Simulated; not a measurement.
# Cr2F4, r2SCAN: a self-consistent calculation at fixed positions

Program: an electronic-structure code (development build), plane waves with its own PAW datasets. The cell is a known structure type with other elements put in, at an estimated volume. It was generated, and needn't be a real material.

## Input

Lengths are in Å, energies in eV and positions fractional. Keys for the starting density, mixing and convergence are left out.

```yaml
crystal:
  lattice:
    - [4.93835558, 0.0, 0.0]
    - [0.0, 4.93835558, 0.0]
    - [0.0, 0.0, 3.24623632]
  atoms:
    - { symbol: Cr, position: [0.0, 0.0, 0.0], spin: 4.0 }
    - { symbol: Cr, position: [0.5, 0.5, 0.5], spin: 4.0 }
    - { symbol: F, position: [0.304, 0.304, 0.0] }
    - { symbol: F, position: [0.696, 0.696, 0.0] }
    - { symbol: F, position: [0.804, 0.196, 0.5] }
    - { symbol: F, position: [0.196, 0.804, 0.5] }
kpoints:
  mp_grid: { grid: [4, 4, 6], shift: [0.5, 0.5, 0.5] }
magnetization:
  spin_polarized: true
scf:
  occupations: { method: gaussian, width: 0.0532 }
hamiltonian:
  pseudopotentials: { kind: paw }
  xc: r2scan
basis:
  ecutwfc: 500
```

## Result

- Free energy: -10008.4360 eV per cell, -1668.0727 eV per atom (its zero depends on the PAW datasets)
- Energy extrapolated to zero smearing: -10008.4337 eV per cell
- Valence electrons: 56
- k-points at the start of the run: 9
- Spin: collinear
- Total spin moment of the cell: about 8.0 μB

Electrons near each atom are the smooth valence density's integral over a sphere (radii in Å: Cr 1.40, F 0.96). The spheres may overlap, only waves up to 11 Å⁻¹ are summed, and the values aren't ionic charges. The spin moments are the program's own, from other spheres that don't overlap.

| Atom | Electrons | Spin moment, μB |
|---|---|---|
| Cr 1 | 13.09 | 3.32 |
| Cr 2 | 13.09 | 3.32 |
| F 3 | 6.75 | 0.02 |
| F 4 | 6.75 | 0.02 |
| F 5 | 6.75 | 0.02 |
| F 6 | 6.75 | 0.02 |

Long-wave Fourier components of the smooth valence density, as the integral over the cell of the density times exp(-iG·r), in electrons:

| h k l | d, Å | Re | Im |
|---|---|---|---|
| 1 1 0 | 3.492 | 22.9 | 0.00 |
| 1 -1 0 | 3.492 | 22.9 | 0.00 |
| 0 1 1 | 2.713 | 10.7 | 0.00 |
| 0 1 -1 | 2.713 | 10.7 | 0.00 |
| 1 0 1 | 2.713 | 10.7 | 0.00 |
| 1 0 -1 | 2.713 | 10.7 | 0.00 |
| 0 2 0 | 2.469 | 1.35 | 0.00 |
| 2 0 0 | 2.469 | 1.35 | 0.00 |
| 1 1 1 | 2.378 | -16.8 | 0.00 |
| 1 1 -1 | 2.378 | -16.8 | 0.00 |
| 1 -1 1 | 2.378 | 16.8 | 0.00 |
| 1 -1 -1 | 2.378 | 16.8 | 0.00 |
| 1 2 0 | 2.208 | 10.5 | 0.00 |
| 1 -2 0 | 2.208 | -10.5 | 0.00 |

This state isn't known to be the ground state.
